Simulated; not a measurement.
# Eu4Zn2P4, PBE: a self-consistent calculation at fixed positions

Program: an electronic-structure code (development build), plane waves with its own PAW datasets. The cell is disordered. It was generated, and needn't be a real material.

## Input

Lengths are in Å, energies in eV and positions fractional. Keys for the starting density, mixing and convergence are left out.

```yaml
crystal:
  lattice:
    - [7.133723, -0.791017, 1.203787]
    - [-0.721171, 6.459099, -0.136675]
    - [1.226604, -1.43461, 5.809574]
  atoms:
    - { symbol: Eu, position: [0.696743, 0.719546, 0.779328] }
    - { symbol: Eu, position: [0.910125, 0.294834, 0.797583] }
    - { symbol: Eu, position: [0.387057, 0.041797, 0.280392] }
    - { symbol: Eu, position: [0.927628, 0.810629, 0.20588] }
    - { symbol: Zn, position: [0.414327, 0.354351, 0.984445] }
    - { symbol: Zn, position: [0.788901, 0.267877, 0.327998] }
    - { symbol: P, position: [0.266245, 0.627219, 0.666204] }
    - { symbol: P, position: [0.148997, 0.970217, 0.765546] }
    - { symbol: P, position: [0.100966, 0.501779, 0.367967] }
    - { symbol: P, position: [0.503007, 0.016291, 0.68117] }
kpoints:
  mp_grid: { grid: [3, 3, 3], shift: [0.5, 0.0, 0.0] }
magnetization:
  spin_polarized: false
scf:
  occupations: { method: fermi_dirac }
  lower_state_search: "off"
hamiltonian:
  pseudopotentials: { kind: paw }
  xc: pbe
basis:
  ecutwfc: 420
```

## Result

- Free energy: -44702.8216 eV per cell, -4470.2822 eV per atom (its zero depends on the PAW datasets)
- Energy extrapolated to zero smearing: -44701.1565 eV per cell
- Valence electrons: 112
- k-points at the start of the run: 14
- Spin: not polarised

Electrons near each atom are the smooth valence density's integral over a sphere (radii in Å: Eu 1.40, Zn 1.40, P 1.39). The spheres may overlap, only waves up to 11 Å⁻¹ are summed, and the values aren't ionic charges.

| Atom | Electrons |
|---|---|
| Eu 1 | 14.79 |
| Eu 2 | 14.76 |
| Eu 3 | 14.77 |
| Eu 4 | 14.77 |
| Zn 5 | 11.12 |
| Zn 6 | 11.18 |
| P 7 | 4.34 |
| P 8 | 4.53 |
| P 9 | 4.38 |
| P 10 | 4.46 |

Long-wave Fourier components of the smooth valence density, as its integral over the cell times exp(-iG·r), in electrons:

| h k l | d, Å | Re | Im |
|---|---|---|---|
| 1 0 0 | 6.676 | 4.13 | 14.1 |
| 0 1 0 | 6.196 | 5.79 | -6.30 |
| 0 0 1 | 5.522 | 7.78 | -0.83 |
| 1 0 1 | 5.214 | -10.9 | -1.07 |
| 1 -1 0 | 4.868 | -2.02 | -10.2 |
| 1 -1 1 | 4.761 | -2.77 | 5.08 |
| 0 1 -1 | 4.642 | -3.06 | 13.9 |
| 1 1 0 | 4.273 | -9.62 | -2.63 |
| 0 1 1 | 3.745 | -8.31 | -15.9 |
| 1 0 -1 | 3.684 | 4.63 | 0.73 |
| 1 1 1 | 3.502 | 18.1 | 7.54 |
| 2 0 1 | 3.417 | 27.8 | 3.54 |
| 2 -1 1 | 3.397 | -17.9 | -18.7 |
| 2 0 0 | 3.338 | 0.92 | 29.6 |

This state isn't known to be the ground state.
